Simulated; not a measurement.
# As4Ca2Zn4, PBE: a self-consistent calculation at fixed positions

Program: an electronic-structure code (development build), plane waves with its own PAW datasets. The cell is strained, with displaced atoms. It was generated, and needn't be a real material.

## Input

Lengths are in Å, energies in eV and positions fractional. Keys for the starting density, mixing and convergence are left out.

```yaml
crystal:
  lattice:
    - [6.058477, 3.485774, 0.174202]
    - [-1.975489, 3.409558, -0.119915]
    - [0.247688, -0.090213, 7.047718]
  atoms:
    - { symbol: As, position: [0.163477, 0.473828, 0.272902] }
    - { symbol: As, position: [0.693113, 0.001451, 0.232774] }
    - { symbol: As, position: [0.384076, 0.044403, 0.748377] }
    - { symbol: As, position: [0.861486, 0.517652, 0.719385] }
    - { symbol: Ca, position: [0.985857, 0.018756, 0.98789] }
    - { symbol: Ca, position: [0.507253, 0.557704, 0.975473] }
    - { symbol: Zn, position: [0.20668, 0.484595, 0.609135] }
    - { symbol: Zn, position: [0.672728, 0.962459, 0.643524] }
    - { symbol: Zn, position: [0.344193, 0.907133, 0.372722] }
    - { symbol: Zn, position: [0.838573, 0.539864, 0.377355] }
kpoints:
  mp_grid: { grid: [3, 5, 3], shift: [0.5, 0.0, 0.5] }
magnetization:
  spin_polarized: false
scf:
  occupations: { method: fermi_dirac }
  lower_state_search: "off"
hamiltonian:
  pseudopotentials: { kind: paw }
  xc: pbe
basis:
  ecutwfc: 420
```

## Result

- Free energy: -36338.4334 eV per cell, -3633.8433 eV per atom (its zero depends on the PAW datasets)
- Energy extrapolated to zero smearing: -36338.4312 eV per cell
- Valence electrons: 128
- k-points at the start of the run: 23
- Spin: not polarised

Electrons near each atom are the smooth valence density's integral over a sphere (radii in Å: As 1.40, Ca 1.40, Zn 1.40). The spheres may overlap, only waves up to 11 Å⁻¹ are summed, and the values aren't ionic charges.

| Atom | Electrons |
|---|---|
| As 1 | 14.42 |
| As 2 | 14.31 |
| As 3 | 14.51 |
| As 4 | 14.41 |
| Ca 5 | 8.57 |
| Ca 6 | 8.62 |
| Zn 7 | 11.47 |
| Zn 8 | 11.72 |
| Zn 9 | 11.46 |
| Zn 10 | 11.58 |

Long-wave Fourier components of the smooth valence density, as its integral over the cell times exp(-iG·r), in electrons:

| h k l | d, Å | Re | Im |
|---|---|---|---|
| 0 0 1 | 7.032 | -17.1 | 1.95 |
| 1 0 0 | 6.984 | -1.66 | 3.02 |
| 1 0 1 | 5.081 | -3.02 | -2.01 |
| 1 0 -1 | 4.838 | -0.98 | 9.62 |
| 0 1 0 | 3.936 | -1.31 | 6.62 |
| 0 1 -1 | 3.524 | 4.10 | -5.29 |
| 0 0 2 | 3.516 | -31.1 | -0.29 |
| 2 0 0 | 3.492 | -22.0 | 9.84 |
| 1 -1 0 | 3.430 | -22.7 | 10.8 |
| 1 1 0 | 3.427 | -32.6 | 3.63 |
| 0 1 1 | 3.351 | 11.3 | -3.04 |
| 1 0 2 | 3.204 | 8.31 | -3.22 |
| 2 0 1 | 3.190 | 8.45 | 5.85 |
| 1 -1 1 | 3.179 | 38.9 | 3.36 |

This state isn't known to be the ground state.
